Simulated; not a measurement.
# Se6BTl2, r2SCAN: a self-consistent calculation at fixed positions

Program: an electronic-structure code (development build), plane waves with its own PAW datasets. The cell is a crystal's, with a point defect. It was generated, and needn't be a real material.

## Input

Lengths are in Å, energies in eV and positions fractional. Keys for the starting density, mixing and convergence are left out.

```yaml
crystal:
  lattice:
    - [-2.737841, 0.204571, 6.453461]
    - [6.00199, -0.108811, 0.031362]
    - [1.525235, 5.998767, 3.38776]
  atoms:
    - { symbol: Se, position: [0.064559, 0.112695, 0.852663] }
    - { symbol: Se, position: [0.942221, 0.458341, 0.092996] }
    - { symbol: B, position: [0.724061, 0.77232, 0.030822] }
    - { symbol: Se, position: [0.473794, 0.936016, 0.155798] }
    - { symbol: Se, position: [0.668558, 0.593789, 0.859788] }
    - { symbol: Se, position: [0.65917, 0.519408, 0.400941] }
    - { symbol: Se, position: [0.019749, 0.43795, 0.635301] }
    - { symbol: Tl, position: [0.120823, 0.033849, 0.362158] }
    - { symbol: Tl, position: [0.486492, 0.916851, 0.60696] }
kpoints:
  mp_grid: { grid: [3, 4, 3], shift: [0.0, 0.0, 0.5] }
magnetization:
  spin_polarized: false
scf:
  occupations: { method: fermi_dirac }
  lower_state_search: "off"
hamiltonian:
  pseudopotentials: { kind: paw }
  xc: r2scan
basis:
  ecutwfc: 500
```

## Result

- Free energy: -55940.8674 eV per cell, -6215.6519 eV per atom (its zero depends on the PAW datasets)
- Energy extrapolated to zero smearing: -55940.7625 eV per cell
- Valence electrons: 125
- k-points at the start of the run: 19
- Spin: not polarised

Electrons near each atom are the smooth valence density's integral over a sphere (radii in Å: Se 1.40, B 1.15, Tl 1.40). The spheres may overlap, only waves up to 11 Å⁻¹ are summed, and the values aren't ionic charges.

| Atom | Electrons |
|---|---|
| Se 1 | 15.02 |
| Se 2 | 14.76 |
| B 3 | 2.86 |
| Se 4 | 14.86 |
| Se 5 | 15.19 |
| Se 6 | 14.86 |
| Se 7 | 14.79 |
| Tl 8 | 11.19 |
| Tl 9 | 11.15 |

Long-wave Fourier components of the smooth valence density, as its integral over the cell times exp(-iG·r), in electrons:

| h k l | d, Å | Re | Im |
|---|---|---|---|
| 0 0 1 | 5.943 | 3.55 | 3.06 |
| 1 0 1 | 5.796 | 5.92 | 18.6 |
| 1 0 0 | 5.565 | 8.30 | 13.7 |
| 1 -1 0 | 5.341 | -3.34 | -4.45 |
| 0 1 0 | 5.047 | -9.00 | 2.08 |
| 0 1 1 | 4.992 | 5.77 | -6.12 |
| 1 -1 1 | 4.084 | -12.0 | 15.1 |
| 1 -1 -1 | 3.870 | 13.3 | -7.91 |
| 1 1 1 | 3.579 | -4.66 | -6.50 |
| 1 0 2 | 3.453 | -8.86 | 8.26 |
| 2 -1 1 | 3.343 | -13.9 | -4.52 |
| 1 0 -1 | 3.307 | 5.05 | -6.55 |
| 0 1 -1 | 3.244 | -1.48 | 6.74 |
| 2 -1 0 | 3.237 | 14.7 | 13.5 |

This state isn't known to be the ground state.
